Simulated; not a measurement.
# Ir6Hf2B8, BLYP: a self-consistent calculation at fixed positions

Program: an electronic-structure code (development build), plane waves with its own PAW datasets. The cell matches entry 2105436 of the Crystallography Open Database, at 0.971 times its volume per atom.

## Input

Lengths are in Å, energies in eV and positions fractional. Keys for the starting density, mixing and convergence are left out.

```yaml
crystal:
  lattice:
    - [7.47328426, 0.0, 0.0]
    - [-3.73664213, 6.47205426, 0.0]
    - [0.0, 0.0, 3.45248307]
  atoms:
    - { symbol: Ir, position: [0.0734, 0.3285, 0.25] }
    - { symbol: Ir, position: [0.7449, 0.0734, 0.75] }
    - { symbol: Ir, position: [0.6715, 0.7449, 0.25] }
    - { symbol: Ir, position: [0.9266, 0.6715, 0.75] }
    - { symbol: Ir, position: [0.2551, 0.9266, 0.25] }
    - { symbol: Ir, position: [0.3285, 0.2551, 0.75] }
    - { symbol: Hf, position: [0.3333, 0.6667, 0.75] }
    - { symbol: Hf, position: [0.6666, 0.3333, 0.25] }
    - { symbol: B, position: [0.0, 0.0, 0.0] }
    - { symbol: B, position: [0.0, 0.0, 0.5] }
    - { symbol: B, position: [0.395, 0.439, 0.25] }
    - { symbol: B, position: [0.956, 0.395, 0.75] }
    - { symbol: B, position: [0.561, 0.956, 0.25] }
    - { symbol: B, position: [0.605, 0.561, 0.75] }
    - { symbol: B, position: [0.044, 0.605, 0.25] }
    - { symbol: B, position: [0.439, 0.044, 0.75] }
kpoints:
  mp_grid: { grid: [3, 3, 5], shift: [0.0, 0.0, 0.0] }
magnetization:
  spin_polarized: false
scf:
  occupations: { method: fermi_dirac }
  lower_state_search: "off"
hamiltonian:
  pseudopotentials: { kind: paw }
  xc: blyp
basis:
  ecutwfc: 420
```

## Result

- Free energy: -104509.8677 eV per cell, -6531.8667 eV per atom (its zero depends on the PAW datasets)
- Energy extrapolated to zero smearing: -104509.7986 eV per cell
- Valence electrons: 178
- k-points at the start of the run: 15
- Spin: not polarised

Electrons near each atom are the smooth valence density's integral over a sphere (radii in Å: Ir 1.40, Hf 1.40, B 1.15). The spheres may overlap, only waves up to 11 Å⁻¹ are summed, and the values aren't ionic charges.

| Atom | Electrons |
|---|---|
| Ir 1 | 16.63 |
| Ir 2 | 16.63 |
| Ir 3 | 16.64 |
| Ir 4 | 16.63 |
| Ir 5 | 16.63 |
| Ir 6 | 16.64 |
| Hf 7 | 24.27 |
| Hf 8 | 24.27 |
| B 9 | 3.26 |
| B 10 | 3.26 |
| B 11 | 3.42 |
| B 12 | 3.42 |
| B 13 | 3.42 |
| B 14 | 3.42 |
| B 15 | 3.42 |
| B 16 | 3.42 |

Long-wave Fourier components of the smooth valence density, as its integral over the cell times exp(-iG·r), in electrons:

| h k l | d, Å | Re | Im |
|---|---|---|---|
| 0 1 0 | 6.472 | -10.6 | 0.00 |
| 1 0 0 | 6.472 | -10.6 | -0.01 |
| 1 -1 0 | 6.472 | -10.6 | -0.01 |
| 1 1 0 | 3.737 | 8.97 | 0.01 |
| 1 -2 0 | 3.737 | 8.97 | 0.01 |
| 2 -1 0 | 3.737 | 8.97 | 0.03 |
| 0 2 0 | 3.236 | -29.7 | 0.00 |
| 2 0 0 | 3.236 | -29.6 | -0.01 |
| 2 -2 0 | 3.236 | -29.6 | -0.01 |
| 0 1 1 | 3.046 | -17.5 | 0.00 |
| 0 1 -1 | 3.046 | 17.5 | 0.00 |
| 1 0 1 | 3.046 | 17.5 | 0.01 |
| 1 0 -1 | 3.046 | -17.5 | -0.01 |
| 1 -1 1 | 3.046 | -17.5 | -0.01 |

This state isn't known to be the ground state.
